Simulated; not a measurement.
# O6Ba2B2Ca, r2SCAN: a self-consistent calculation at fixed positions

Program: an electronic-structure code (development build), plane waves with its own PAW datasets. The cell is a slab in vacuum. It was generated, and needn't be a real material.

## Input

Lengths are in Å, energies in eV and positions fractional. Keys for the starting density, mixing and convergence are left out.

```yaml
crystal:
  lattice:
    - [5.607875, 0.0, 0.0]
    - [2.808285, -6.153313, 0.0]
    - [0.0, 0.0, 16.596924]
  atoms:
    - { symbol: O, position: [0.050533, 0.760581, 0.143778] }
    - { symbol: O, position: [0.436893, 0.034428, 0.221128] }
    - { symbol: Ba, position: [0.884075, 0.144331, 0.244537] }
    - { symbol: Ba, position: [0.601538, 0.615651, 0.111315] }
    - { symbol: O, position: [0.940455, 0.576619, 0.246335] }
    - { symbol: O, position: [0.142311, 0.215399, 0.104488] }
    - { symbol: O, position: [0.558633, 0.227793, 0.107871] }
    - { symbol: O, position: [0.387416, 0.542376, 0.249648] }
    - { symbol: B, position: [0.17583, 0.601968, 0.209793] }
    - { symbol: B, position: [0.375981, 0.145159, 0.152538] }
    - { symbol: Ca, position: [0.957848, 0.963734, 0.037227] }
kpoints:
  mp_grid: { grid: [4, 3, 1], shift: [0.5, 0.0, 0.0] }
magnetization:
  spin_polarized: false
scf:
  occupations: { method: fermi_dirac }
  lower_state_search: "off"
hamiltonian:
  pseudopotentials: { kind: paw }
  xc: r2scan
basis:
  ecutwfc: 500
```

## Result

- Free energy: -17484.7377 eV per cell, -1589.5216 eV per atom (its zero depends on the PAW datasets)
- Energy extrapolated to zero smearing: -17484.6775 eV per cell
- Valence electrons: 72
- k-points at the start of the run: 6
- Spin: not polarised

Electrons near each atom are the smooth valence density's integral over a sphere (radii in Å: O 0.95, Ba 1.40, B 1.15, Ca 1.40). The spheres may overlap, only waves up to 11 Å⁻¹ are summed, and the values aren't ionic charges.

| Atom | Electrons |
|---|---|
| O 1 | 5.78 |
| O 2 | 5.85 |
| Ba 3 | 7.30 |
| Ba 4 | 7.32 |
| O 5 | 5.63 |
| O 6 | 5.76 |
| O 7 | 5.71 |
| O 8 | 5.90 |
| B 9 | 4.95 |
| B 10 | 4.78 |
| Ca 11 | 8.45 |

Long-wave Fourier components of the smooth valence density, as the integral over the cell of the density times exp(-iG·r), in electrons:

| h k l | d, Å | Re | Im |
|---|---|---|---|
| 0 0 1 | 16.597 | 33.6 | -53.3 |
| 0 0 2 | 8.299 | -18.3 | -36.4 |
| 0 1 0 | 6.153 | 3.76 | -2.22 |
| 0 1 1 | 5.769 | 5.12 | 0.14 |
| 0 1 -1 | 5.769 | 8.55 | -2.78 |
| 0 0 3 | 5.532 | -15.1 | 0.13 |
| 1 1 0 | 5.104 | 6.30 | 6.71 |
| 1 0 0 | 5.102 | 5.68 | -1.12 |
| 0 1 2 | 4.943 | 6.35 | -3.90 |
| 0 1 -2 | 4.943 | 10.5 | 3.18 |
| 1 1 1 | 4.879 | 9.65 | 1.70 |
| 1 1 -1 | 4.879 | 0.38 | 4.75 |
| 1 0 1 | 4.877 | 1.70 | -1.39 |
| 1 0 -1 | 4.877 | 6.25 | 1.94 |

This state isn't known to be the ground state.
